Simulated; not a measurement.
# Ag4Yb2In2, PBE: a self-consistent calculation at fixed positions

Program: an electronic-structure code (development build), plane waves with its own PAW datasets. The cell is a known structure type with other elements put in, at an estimated volume. It was generated, and needn't be a real material.

## Input

Lengths are in Å, energies in eV and positions fractional. Keys for the starting density, mixing and convergence are left out.

```yaml
crystal:
  lattice:
    - [3.39677516, 3.39677516, 6.79355032]
    - [6.79355032, 3.39677516, 3.39677516]
    - [3.39677516, 6.79355032, 3.39677516]
  atoms:
    - { symbol: Ag, position: [0.125, 0.125, 0.125] }
    - { symbol: Ag, position: [0.625, 0.625, 0.625] }
    - { symbol: Ag, position: [0.375, 0.375, 0.375] }
    - { symbol: Ag, position: [0.875, 0.875, 0.875] }
    - { symbol: Yb, position: [0.0, 0.0, 0.0] }
    - { symbol: Yb, position: [0.5, 0.5, 0.5] }
    - { symbol: In, position: [0.25, 0.25, 0.25] }
    - { symbol: In, position: [0.75, 0.75, 0.75] }
kpoints:
  mp_grid: { grid: [5, 5, 5], shift: [0.5, 0.5, 0.5] }
magnetization:
  spin_polarized: false
scf:
  occupations: { method: fermi_dirac }
hamiltonian:
  pseudopotentials: { kind: paw }
  xc: pbe
basis:
  ecutwfc: 420
```

## Result

- Free energy: -69150.0221 eV per cell, -8643.7528 eV per atom (its zero depends on the PAW datasets)
- Energy extrapolated to zero smearing: -69149.8616 eV per cell
- Valence electrons: 150
- k-points at the start of the run: 19
- Spin: not polarised

Electrons near each atom are the smooth valence density's integral over a sphere (radii in Å: Ag 1.40, Yb 1.40, In 1.40). The spheres may overlap, only waves up to 11 Å⁻¹ are summed, and the values aren't ionic charges.

| Atom | Electrons |
|---|---|
| Ag 1 | 18.18 |
| Ag 2 | 18.18 |
| Ag 3 | 18.18 |
| Ag 4 | 18.18 |
| Yb 5 | 22.15 |
| Yb 6 | 22.15 |
| In 7 | 11.55 |
| In 8 | 11.55 |

Long-wave Fourier components of the smooth valence density, as its integral over the cell times exp(-iG·r), in electrons:

| h k l | d, Å | Re | Im |
|---|---|---|---|
| 1 0 1 | 3.922 | 19.1 | 0.00 |
| 2 2 2 | 3.922 | 19.1 | 0.00 |
| 0 1 1 | 3.922 | 19.1 | 0.00 |
| 1 1 0 | 3.922 | 19.1 | 0.00 |
| 1 1 2 | 3.397 | -2.93 | 0.00 |
| 1 2 1 | 3.397 | -2.93 | 0.00 |
| 2 1 1 | 3.397 | -2.93 | 0.00 |
| 3 2 3 | 2.402 | 81.6 | 0.00 |
| 0 1 -1 | 2.402 | 81.6 | 0.00 |
| 1 -1 0 | 2.402 | 81.6 | 0.00 |
| 1 0 -1 | 2.402 | 81.6 | 0.00 |
| 2 3 3 | 2.402 | 81.6 | 0.00 |
| 3 3 2 | 2.402 | 81.6 | 0.00 |
| 2 1 3 | 2.048 | 14.7 | 0.00 |

This state isn't known to be the ground state.
